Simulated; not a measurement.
# Pr2Fe2Si4, PBE +U: a self-consistent calculation at fixed positions

Program: an electronic-structure code (development build), plane waves with its own PAW datasets. The cell is strained, with displaced atoms. It was generated, and needn't be a real material.

## Input

Lengths are in Å, energies in eV and positions fractional. Keys for the starting density, mixing and convergence are left out.

```yaml
crystal:
  lattice:
    - [4.126362, -0.000495, -0.029139]
    - [2.064208, -8.617874, -0.05581]
    - [0.028521, -0.019439, -4.060894]
  atoms:
    - { symbol: Pr, position: [0.132811, 0.797832, 0.753199], spin: 2.0 }
    - { symbol: Pr, position: [0.903218, 0.206576, 0.247371], spin: -2.0 }
    - { symbol: Fe, position: [0.777816, 0.5001, 0.751399], spin: 4.0 }
    - { symbol: Fe, position: [0.254205, 0.499045, 0.241788], spin: -4.0 }
    - { symbol: Si, position: [0.454601, 0.067641, 0.740199], spin: 0.0 }
    - { symbol: Si, position: [0.526386, 0.931724, 0.259287], spin: 0.0 }
    - { symbol: Si, position: [0.337041, 0.367226, 0.74537], spin: 0.0 }
    - { symbol: Si, position: [0.694141, 0.626215, 0.244258], spin: 0.0 }
kpoints:
  mp_grid: { grid: [5, 2, 5], shift: [0.0, 0.5, 0.5] }
magnetization:
  spin_polarized: true
scf:
  occupations: { method: fermi_dirac, width: 0.0238 }
hamiltonian:
  pseudopotentials: { kind: paw }
  xc: pbe
  hubbard:
    projectors: all-electron-ortho-atomic
    sites: [{ species: Pr, l: f, u: 8.09, j: 0.68 }]
basis:
  ecutwfc: 420
```

## Result

- Free energy: -25377.3162 eV per cell, -3172.1645 eV per atom (its zero depends on the PAW datasets)
- Energy extrapolated to zero smearing: -25377.3124 eV per cell
- Valence electrons: 74
- k-points at the start of the run: 25
- Spin: collinear
- Total spin moment of the cell: about 0.1 μB

Electrons near each atom are the smooth valence density's integral over a sphere (radii in Å: Pr 1.40, Fe 1.40, Si 1.40). The spheres may overlap, only waves up to 11 Å⁻¹ are summed, and the values aren't ionic charges. The spin moments are the program's own, from other spheres that don't overlap.

| Atom | Electrons | Spin moment, μB |
|---|---|---|
| Pr 1 | 10.42 | 2.00 |
| Pr 2 | 10.41 | -2.00 |
| Fe 3 | 15.98 | -0.49 |
| Fe 4 | 15.98 | 0.61 |
| Si 5 | 3.57 | 0.00 |
| Si 6 | 3.56 | 0.00 |
| Si 7 | 3.68 | 0.00 |
| Si 8 | 3.71 | -0.01 |

Long-wave Fourier components of the smooth valence density, as its integral over the cell times exp(-iG·r), in electrons:

| h k l | d, Å | Re | Im |
|---|---|---|---|
| 0 1 0 | 8.617 | -22.6 | -0.26 |
| 0 2 0 | 4.309 | 15.7 | 0.54 |
| 0 0 1 | 4.061 | 0.85 | 0.02 |
| 1 1 0 | 4.013 | 5.83 | -1.63 |
| 1 0 0 | 4.013 | 8.07 | -1.61 |
| 0 1 1 | 3.687 | -10.8 | 0.33 |
| 0 1 -1 | 3.660 | 8.91 | -0.12 |
| 1 2 0 | 3.352 | -1.14 | -0.01 |
| 1 -1 0 | 3.351 | -6.67 | 0.24 |
| 0 2 1 | 2.969 | -5.81 | 0.05 |
| 0 2 -1 | 2.941 | 6.57 | -0.14 |
| 1 1 1 | 2.877 | 14.8 | -0.95 |
| 0 3 0 | 2.872 | -28.1 | 0.25 |
| 1 0 1 | 2.871 | -13.0 | 0.89 |

This state isn't known to be the ground state. An open f shell has many self-consistent states, and a run often ends in a higher one.
